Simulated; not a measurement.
# Mo, HSE06: a self-consistent calculation at fixed positions

Program: an electronic-structure code (development build), plane waves with its own PAW datasets. The system is an isolated atom, molecule or cluster in a periodic box.

## Input

Lengths are in Å, energies in eV and positions fractional. Keys for the starting density, mixing and convergence are left out.

```yaml
crystal:
  lattice:
    - [9.549685, 0.0, 0.0]
    - [0.0, 9.549685, 0.0]
    - [0.0, 0.0, 9.549685]
  atoms:
    - { symbol: Mo, position: [0.5, 0.5, 0.5], spin: 6.0 }
kpoints:
  mp_grid: { grid: [1, 1, 1], shift: [0, 0, 0] }
magnetization:
  spin_polarized: true
scf:
  occupations: { method: fermi_dirac, width: 0.0672 }
hamiltonian:
  pseudopotentials: { kind: paw }
  xc: hse06
basis:
  ecutwfc: 420
```

## Result

- Free energy: -4952.6632 eV per cell, -4952.6632 eV per atom (its zero depends on the PAW datasets)
- Valence electrons: 14
- k-points at the start of the run: 1
- Spin: collinear
- Total spin moment of the cell: about 6.0 μB

Electrons near each atom are the smooth valence density's integral over a sphere (radii in Å: Mo 1.40). The spheres may overlap, only waves up to 11 Å⁻¹ are summed, and the values aren't ionic charges. The spin moments are the program's own, from other spheres that don't overlap.

| Atom | Electrons | Spin moment, μB |
|---|---|---|
| Mo 1 | 12.26 | 5.99 |

Long-wave Fourier components of the smooth valence density, as its integral over the cell times exp(-iG·r), in electrons:

| h k l | d, Å | Re | Im |
|---|---|---|---|
| 0 0 1 | 9.550 | -13.0 | 0.00 |
| 0 1 0 | 9.550 | -13.0 | 0.00 |
| 1 0 0 | 9.550 | -13.0 | 0.00 |
| 0 1 1 | 6.753 | 12.2 | 0.00 |
| 0 1 -1 | 6.753 | 12.2 | 0.00 |
| 1 0 1 | 6.753 | 12.2 | 0.00 |
| 1 0 -1 | 6.753 | 12.2 | 0.00 |
| 1 1 0 | 6.753 | 12.2 | 0.00 |
| 1 -1 0 | 6.753 | 12.2 | 0.00 |
| 1 1 1 | 5.513 | -11.5 | 0.00 |
| 1 1 -1 | 5.513 | -11.5 | 0.00 |
| 1 -1 1 | 5.513 | -11.5 | 0.00 |
| 1 -1 -1 | 5.513 | -11.5 | 0.00 |
| 0 0 2 | 4.775 | 10.8 | 0.00 |

This state isn't known to be the ground state.
